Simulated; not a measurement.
# Ti4O4H4F4, PBE +U: a self-consistent calculation at fixed positions

Program: an electronic-structure code (development build), plane waves with its own PAW datasets. The cell is a known structure type with other elements put in, at an estimated volume. It was generated, and needn't be a real material.

## Input

Lengths are in Å, energies in eV and positions fractional. Keys for the starting density, mixing and convergence are left out.

```yaml
crystal:
  lattice:
    - [10.16442369, 0.0, 0.0]
    - [0.0, 3.09315322, 0.0]
    - [0.0, 0.0, 4.6871824]
  atoms:
    - { symbol: Ti, position: [0.13816, 0.75, 0.5313] }
    - { symbol: Ti, position: [0.36184, 0.25, 0.0313] }
    - { symbol: Ti, position: [0.63816, 0.75, 0.9687] }
    - { symbol: Ti, position: [0.86184, 0.25, 0.4687] }
    - { symbol: O, position: [0.449, 0.75, 0.787] }
    - { symbol: O, position: [0.051, 0.25, 0.287] }
    - { symbol: O, position: [0.949, 0.75, 0.713] }
    - { symbol: O, position: [0.551, 0.25, 0.213] }
    - { symbol: H, position: [0.9394, 0.75, 0.9029] }
    - { symbol: H, position: [0.5606, 0.25, 0.4029] }
    - { symbol: H, position: [0.4394, 0.75, 0.5971] }
    - { symbol: H, position: [0.0606, 0.25, 0.0971] }
    - { symbol: F, position: [0.204, 0.25, 0.774] }
    - { symbol: F, position: [0.296, 0.75, 0.274] }
    - { symbol: F, position: [0.704, 0.25, 0.726] }
    - { symbol: F, position: [0.796, 0.75, 0.226] }
kpoints:
  mp_grid: { grid: [2, 6, 4], shift: [0.5, 0.5, 0.5] }
magnetization:
  spin_polarized: true
scf:
  occupations: { method: fermi_dirac }
hamiltonian:
  pseudopotentials: { kind: paw }
  xc: pbe
  hubbard:
    projectors: all-electron-ortho-atomic
    sites: [{ species: Ti, l: d, u_eff: 4.8 }]
basis:
  ecutwfc: 420
```

## Result

- Free energy: -15564.8098 eV per cell, -972.8006 eV per atom (its zero depends on the PAW datasets)
- Energy extrapolated to zero smearing: -15564.8098 eV per cell
- Valence electrons: 104
- k-points at the start of the run: 24 (the crystal's symmetry wasn't imposed)
- Spin: collinear
- Total spin moment of the cell: about 0.0 μB

Electrons near each atom are the smooth valence density's integral over a sphere (radii in Å: Ti 1.40, O 0.95, H 0.66, F 0.96). The spheres may overlap, only waves up to 11 Å⁻¹ are summed, and the values aren't ionic charges. The spin moments are the program's own, from other spheres that don't overlap.

| Atom | Electrons | Spin moment, μB |
|---|---|---|
| Ti 1 | 11.44 | 1.31 |
| Ti 2 | 11.44 | 1.31 |
| Ti 3 | 11.44 | -1.31 |
| Ti 4 | 11.44 | -1.31 |
| O 5 | 6.03 | 0.00 |
| O 6 | 6.03 | 0.00 |
| O 7 | 6.03 | 0.00 |
| O 8 | 6.03 | 0.00 |
| H 9 | 1.27 | 0.00 |
| H 10 | 1.27 | 0.00 |
| H 11 | 1.27 | 0.00 |
| H 12 | 1.27 | 0.00 |
| F 13 | 6.83 | 0.03 |
| F 14 | 6.83 | 0.03 |
| F 15 | 6.83 | -0.03 |
| F 16 | 6.83 | -0.03 |

Long-wave Fourier components of the smooth valence density, as its integral over the cell times exp(-iG·r), in electrons:

| h k l | d, Å | Re | Im |
|---|---|---|---|
| 2 0 0 | 5.082 | -8.12 | 0.00 |
| 1 0 1 | 4.256 | -24.6 | 0.00 |
| 1 0 -1 | 4.256 | -24.6 | 0.00 |
| 2 0 1 | 3.446 | 6.44 | 0.00 |
| 2 0 -1 | 3.446 | -6.44 | 0.00 |
| 3 0 1 | 2.746 | 19.4 | 0.00 |
| 3 0 -1 | 2.746 | 19.4 | 0.00 |
| 2 1 0 | 2.642 | 4.08 | 0.00 |
| 2 -1 0 | 2.642 | -4.08 | 0.00 |
| 0 1 1 | 2.582 | -2.14 | 0.00 |
| 0 1 -1 | 2.582 | 2.14 | 0.00 |
| 4 0 0 | 2.541 | -12.1 | 0.00 |
| 1 1 1 | 2.502 | -21.1 | 0.00 |
| 1 1 -1 | 2.502 | -21.1 | 0.00 |

This state isn't known to be the ground state.
